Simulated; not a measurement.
# Se4Al2V, PBE: a self-consistent calculation at fixed positions

Program: an electronic-structure code (development build), plane waves with its own PAW datasets. The cell is a known structure type with other elements put in, at an estimated volume. It was generated, and needn't be a real material.

## Input

Lengths are in Å, energies in eV and positions fractional. Keys for the starting density, mixing and convergence are left out.

```yaml
crystal:
  lattice:
    - [0.0, 5.604261, 0.0]
    - [5.604261, 0.0, 0.0]
    - [2.802131, 2.802131, -5.20737]
  atoms:
    - { symbol: Se, position: [0.405, 0.405, 0.73] }
    - { symbol: Se, position: [0.595, 0.135, 0.27] }
    - { symbol: Se, position: [0.865, 0.865, 0.73] }
    - { symbol: Se, position: [0.135, 0.595, 0.27] }
    - { symbol: Al, position: [0.75, 0.25, 0.5] }
    - { symbol: Al, position: [0.5, 0.5, 0.0] }
    - { symbol: V, position: [0.0, 0.0, 0.0], spin: 2.0 }
kpoints:
  mp_grid: { grid: [4, 4, 4], shift: [0.0, 0.0, 0.5] }
magnetization:
  spin_polarized: true
scf:
  occupations: { method: fermi_dirac }
hamiltonian:
  pseudopotentials: { kind: paw }
  xc: pbe
basis:
  ecutwfc: 420
```

## Result

- Free energy: -25867.7304 eV per cell, -3695.3901 eV per atom (its zero depends on the PAW datasets)
- Energy extrapolated to zero smearing: -25867.6737 eV per cell
- Valence electrons: 83
- k-points at the start of the run: 12
- Spin: collinear
- Total spin moment of the cell: about 3.0 μB

Electrons near each atom are the smooth valence density's integral over a sphere (radii in Å: Se 1.40, Al 1.40, V 1.40). The spheres may overlap, only waves up to 11 Å⁻¹ are summed, and the values aren't ionic charges. The spin moments are the program's own, from other spheres that don't overlap.

| Atom | Electrons | Spin moment, μB |
|---|---|---|
| Se 1 | 15.26 | -0.02 |
| Se 2 | 15.26 | -0.02 |
| Se 3 | 15.26 | -0.02 |
| Se 4 | 15.26 | -0.02 |
| Al 5 | 2.54 | 0.02 |
| Al 6 | 2.58 | 0.02 |
| V 7 | 11.91 | 2.37 |

Long-wave Fourier components of the smooth valence density, as its integral over the cell times exp(-iG·r), in electrons:

| h k l | d, Å | Re | Im |
|---|---|---|---|
| 0 0 1 | 5.207 | 3.92 | 0.00 |
| 0 1 0 | 4.935 | 4.60 | -1.52 |
| 0 1 1 | 4.935 | 4.60 | 1.52 |
| 1 0 0 | 4.935 | 4.60 | 1.52 |
| 1 0 1 | 4.935 | 4.60 | -1.52 |
| 1 -1 0 | 3.963 | 10.5 | 0.00 |
| 1 1 1 | 3.963 | 10.5 | 0.00 |
| 1 -1 1 | 3.154 | 9.70 | 44.1 |
| 1 -1 -1 | 3.154 | 9.70 | -44.1 |
| 1 1 0 | 3.154 | 9.70 | 44.1 |
| 1 1 2 | 3.154 | 9.70 | -44.1 |
| 0 1 2 | 2.951 | 12.3 | -0.32 |
| 0 1 -1 | 2.951 | 12.3 | 0.32 |
| 1 0 2 | 2.951 | 12.3 | 0.32 |

This state isn't known to be the ground state.
